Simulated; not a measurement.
# H8Li2B2Hg4O4, r2SCAN: a self-consistent calculation at fixed positions

Program: an electronic-structure code (development build), plane waves with its own PAW datasets. The cell is a stack of two films. It was generated, and needn't be a real material.

## Input

Lengths are in Å, energies in eV and positions fractional. Keys for the starting density, mixing and convergence are left out.

```yaml
crystal:
  lattice:
    - [3.661798, 0.008118, 0.024343]
    - [0.014587, 6.440517, -0.021322]
    - [0.068433, -0.033357, 10.198105]
  atoms:
    - { symbol: H, position: [0.612577, 0.413107, 0.318509] }
    - { symbol: H, position: [0.045434, 0.902471, 0.144699] }
    - { symbol: Li, position: [0.857733, 0.669114, 0.234559] }
    - { symbol: Li, position: [0.864741, 0.171678, 0.23782] }
    - { symbol: B, position: [0.364175, 0.421962, 0.243232] }
    - { symbol: B, position: [0.879076, 0.932368, 0.052418] }
    - { symbol: H, position: [0.354207, 0.565819, 0.17101] }
    - { symbol: H, position: [0.678769, 0.742435, 0.04483] }
    - { symbol: H, position: [0.325657, 0.259237, 0.175899] }
    - { symbol: H, position: [0.672221, 0.07667, 0.041553] }
    - { symbol: H, position: [0.103411, 0.418869, 0.329671] }
    - { symbol: H, position: [0.097835, 0.916907, 0.334056] }
    - { symbol: Hg, position: [0.681012, 0.557904, 0.546223] }
    - { symbol: Hg, position: [0.177622, 0.823782, 0.811267] }
    - { symbol: Hg, position: [0.690265, 0.054905, 0.536585] }
    - { symbol: Hg, position: [0.22009, 0.318444, 0.814104] }
    - { symbol: O, position: [0.070502, 0.795505, 0.532725] }
    - { symbol: O, position: [0.560465, 0.568052, 0.814301] }
    - { symbol: O, position: [0.363285, 0.294606, 0.540951] }
    - { symbol: O, position: [0.89522, 0.072931, 0.808957] }
kpoints:
  mp_grid: { grid: [5, 3, 2], shift: [0.0, 0.5, 0.5] }
magnetization:
  spin_polarized: false
scf:
  occupations: { method: fermi_dirac, width: 0.0101 }
  lower_state_search: "off"
hamiltonian:
  pseudopotentials: { kind: paw }
  xc: r2scan
total_charge: -2
basis:
  ecutwfc: 500
```

## Result

- Free energy: -58412.9960 eV per cell, -2920.6498 eV per atom (its zero depends on the PAW datasets)
- Energy extrapolated to zero smearing: -58412.9948 eV per cell
- Valence electrons: 126
- k-points at the start of the run: 15
- Spin: not polarised

Electrons near each atom are the smooth valence density's integral over a sphere (radii in Å: H 0.66, Li 1.40, B 1.15, Hg 1.40, O 0.95). The spheres may overlap, only waves up to 11 Å⁻¹ are summed, and the values aren't ionic charges.

| Atom | Electrons |
|---|---|
| H 1 | 0.82 |
| H 2 | 0.86 |
| Li 3 | 2.79 |
| Li 4 | 2.82 |
| B 5 | 3.66 |
| B 6 | 3.20 |
| H 7 | 0.81 |
| H 8 | 0.67 |
| H 9 | 0.77 |
| H 10 | 0.79 |
| H 11 | 0.75 |
| H 12 | 0.61 |
| Hg 13 | 18.73 |
| Hg 14 | 18.87 |
| Hg 15 | 18.78 |
| Hg 16 | 18.83 |
| O 17 | 5.58 |
| O 18 | 5.61 |
| O 19 | 5.69 |
| O 20 | 5.74 |

Long-wave Fourier components of the smooth valence density, as its integral over the cell times exp(-iG·r), in electrons:

| h k l | d, Å | Re | Im |
|---|---|---|---|
| 0 0 1 | 10.197 | -23.9 | 43.8 |
| 0 1 0 | 6.440 | 0.72 | -0.09 |
| 0 1 -1 | 5.462 | 3.50 | -0.36 |
| 0 1 1 | 5.429 | 1.56 | 2.61 |
| 0 0 2 | 5.099 | 1.07 | 6.55 |
| 0 1 -2 | 4.011 | 3.08 | 2.96 |
| 0 1 2 | 3.985 | 6.67 | 2.35 |
| 1 0 0 | 3.662 | 0.98 | 0.63 |
| 1 0 1 | 3.461 | 27.6 | -22.3 |
| 1 0 -1 | 3.432 | -2.58 | -27.4 |
| 0 0 3 | 3.399 | -60.0 | 14.3 |
| 0 2 0 | 3.220 | 2.29 | 2.08 |
| 1 1 0 | 3.189 | 11.0 | 12.1 |
| 1 -1 0 | 3.177 | 18.3 | -3.39 |

This state isn't known to be the ground state.
